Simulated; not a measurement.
# O8Zn2Ag4Ge2, r2SCAN: a self-consistent calculation at fixed positions

Program: an electronic-structure code (development build), plane waves with its own PAW datasets. The cell is strained, with displaced atoms. It was generated, and needn't be a real material.

## Input

Lengths are in Å, energies in eV and positions fractional. Keys for the starting density, mixing and convergence are left out.

```yaml
crystal:
  lattice:
    - [7.15068, -0.155842, 0.017679]
    - [-0.122676, 5.697659, -0.101557]
    - [0.037339, -0.100093, 5.521695]
  atoms:
    - { symbol: O, position: [0.25617, 0.759471, 0.348764] }
    - { symbol: O, position: [0.76648, 0.22976, 0.823292] }
    - { symbol: Zn, position: [0.007436, 0.173079, 0.983778] }
    - { symbol: Zn, position: [0.528033, 0.788835, 0.507917] }
    - { symbol: O, position: [0.743494, 0.646313, 0.440652] }
    - { symbol: O, position: [0.245101, 0.353452, 0.923185] }
    - { symbol: O, position: [0.53673, 0.114905, 0.389099] }
    - { symbol: O, position: [0.034514, 0.901967, 0.896341] }
    - { symbol: Ag, position: [0.749082, 0.703477, 0.004173] }
    - { symbol: Ag, position: [0.24936, 0.311847, 0.499755] }
    - { symbol: Ge, position: [0.250667, 0.685437, 0.026512] }
    - { symbol: Ge, position: [0.755971, 0.308485, 0.499053] }
    - { symbol: O, position: [0.937063, 0.168344, 0.327573] }
    - { symbol: O, position: [0.426405, 0.834775, 0.849273] }
    - { symbol: Ag, position: [0.498716, 0.209647, 0.007973] }
    - { symbol: Ag, position: [0.006298, 0.797206, 0.515157] }
kpoints:
  mp_grid: { grid: [3, 3, 3], shift: [0.5, 0.5, 0.0] }
magnetization:
  spin_polarized: false
scf:
  occupations: { method: methfessel_paxton, width: 0.0103 }
  lower_state_search: "off"
hamiltonian:
  pseudopotentials: { kind: paw }
  xc: r2scan
basis:
  ecutwfc: 500
```

## Result

- Free energy: -50214.1084 eV per cell, -3138.3818 eV per atom (its zero depends on the PAW datasets)
- Energy extrapolated to zero smearing: -50214.1084 eV per cell
- Valence electrons: 176
- k-points at the start of the run: 14
- Spin: not polarised

Electrons near each atom are the smooth valence density's integral over a sphere (radii in Å: O 0.95, Zn 1.40, Ag 1.40, Ge 1.40). The spheres may overlap, only waves up to 11 Å⁻¹ are summed, and the values aren't ionic charges.

| Atom | Electrons |
|---|---|
| O 1 | 5.70 |
| O 2 | 5.67 |
| Zn 3 | 12.70 |
| Zn 4 | 11.81 |
| O 5 | 5.72 |
| O 6 | 5.66 |
| O 7 | 5.64 |
| O 8 | 5.79 |
| Ag 9 | 17.85 |
| Ag 10 | 17.85 |
| Ge 11 | 13.67 |
| Ge 12 | 13.72 |
| O 13 | 5.70 |
| O 14 | 5.70 |
| Ag 15 | 18.18 |
| Ag 16 | 18.30 |

Long-wave Fourier components of the smooth valence density, as the integral over the cell of the density times exp(-iG·r), in electrons:

| h k l | d, Å | Re | Im |
|---|---|---|---|
| 1 0 0 | 7.145 | 1.04 | 0.26 |
| 0 1 0 | 5.691 | 5.00 | 0.52 |
| 0 0 1 | 5.519 | -0.35 | 0.25 |
| 1 -1 0 | 4.548 | 5.83 | -6.33 |
| 1 0 1 | 4.385 | -9.16 | 0.50 |
| 1 1 0 | 4.361 | 0.64 | 10.0 |
| 1 0 -1 | 4.351 | -7.47 | -3.19 |
| 0 1 -1 | 4.035 | 2.74 | -2.86 |
| 0 1 1 | 3.893 | 4.26 | 0.35 |
| 2 0 0 | 3.573 | -7.19 | -0.41 |
| 1 -1 1 | 3.569 | 2.10 | 3.84 |
| 1 1 -1 | 3.460 | 0.91 | 1.35 |
| 1 -1 -1 | 3.453 | 3.54 | -2.34 |
| 1 1 1 | 3.385 | 2.92 | 2.17 |

This state isn't known to be the ground state.
